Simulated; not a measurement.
# LaPt5, r2SCAN: a self-consistent calculation at fixed positions

Program: an electronic-structure code (development build), plane waves with its own PAW datasets. The cell is a known structure type with other elements put in, at an estimated volume. It was generated, and needn't be a real material.

## Input

Lengths are in Å, energies in eV and positions fractional. Keys for the starting density, mixing and convergence are left out.

```yaml
crystal:
  lattice:
    - [5.532914, 0.0, 0.0]
    - [-2.766457, 4.791647, 0.0]
    - [0.0, 0.0, 4.328722]
  atoms:
    - { symbol: La, position: [0.0, 0.0, 0.0] }
    - { symbol: Pt, position: [0.5, 0.0, 0.5] }
    - { symbol: Pt, position: [0.5, 0.5, 0.5] }
    - { symbol: Pt, position: [0.0, 0.5, 0.5] }
    - { symbol: Pt, position: [0.3333, 0.6667, 0.0] }
    - { symbol: Pt, position: [0.6666, 0.3333, 0.0] }
kpoints:
  mp_grid: { grid: [4, 4, 4], shift: [0.0, 0.0, 0.5] }
magnetization:
  spin_polarized: false
scf:
  occupations: { method: fermi_dirac }
  lower_state_search: "off"
hamiltonian:
  pseudopotentials: { kind: paw }
  xc: r2scan
basis:
  ecutwfc: 500
```

## Result

- Free energy: -68953.7115 eV per cell, -11492.2852 eV per atom (its zero depends on the PAW datasets)
- Energy extrapolated to zero smearing: -68953.6677 eV per cell
- Valence electrons: 101
- k-points at the start of the run: 14
- Spin: not polarised

Electrons near each atom are the smooth valence density's integral over a sphere (radii in Å: La 1.40, Pt 1.40). The spheres may overlap, only waves up to 11 Å⁻¹ are summed, and the values aren't ionic charges.

| Atom | Electrons |
|---|---|
| La 1 | 8.09 |
| Pt 2 | 17.08 |
| Pt 3 | 17.08 |
| Pt 4 | 17.08 |
| Pt 5 | 17.12 |
| Pt 6 | 17.12 |

Long-wave Fourier components of the smooth valence density, as its integral over the cell times exp(-iG·r), in electrons:

| h k l | d, Å | Re | Im |
|---|---|---|---|
| 0 1 0 | 4.792 | -22.3 | 0.00 |
| 1 0 0 | 4.792 | -22.3 | 0.00 |
| 1 -1 0 | 4.792 | -22.3 | 0.00 |
| 0 0 1 | 4.329 | -7.47 | 0.00 |
| 0 1 1 | 3.212 | 4.39 | 0.00 |
| 0 1 -1 | 3.212 | 4.39 | 0.00 |
| 1 0 1 | 3.212 | 4.38 | 0.00 |
| 1 0 -1 | 3.212 | 4.38 | 0.00 |
| 1 -1 1 | 3.212 | 4.38 | 0.00 |
| 1 -1 -1 | 3.212 | 4.38 | 0.00 |
| 1 1 0 | 2.767 | 13.2 | 0.01 |
| 1 -2 0 | 2.767 | 13.2 | 0.01 |
| 2 -1 0 | 2.767 | 13.2 | 0.01 |
| 0 2 0 | 2.396 | 19.2 | 0.00 |

This state isn't known to be the ground state.
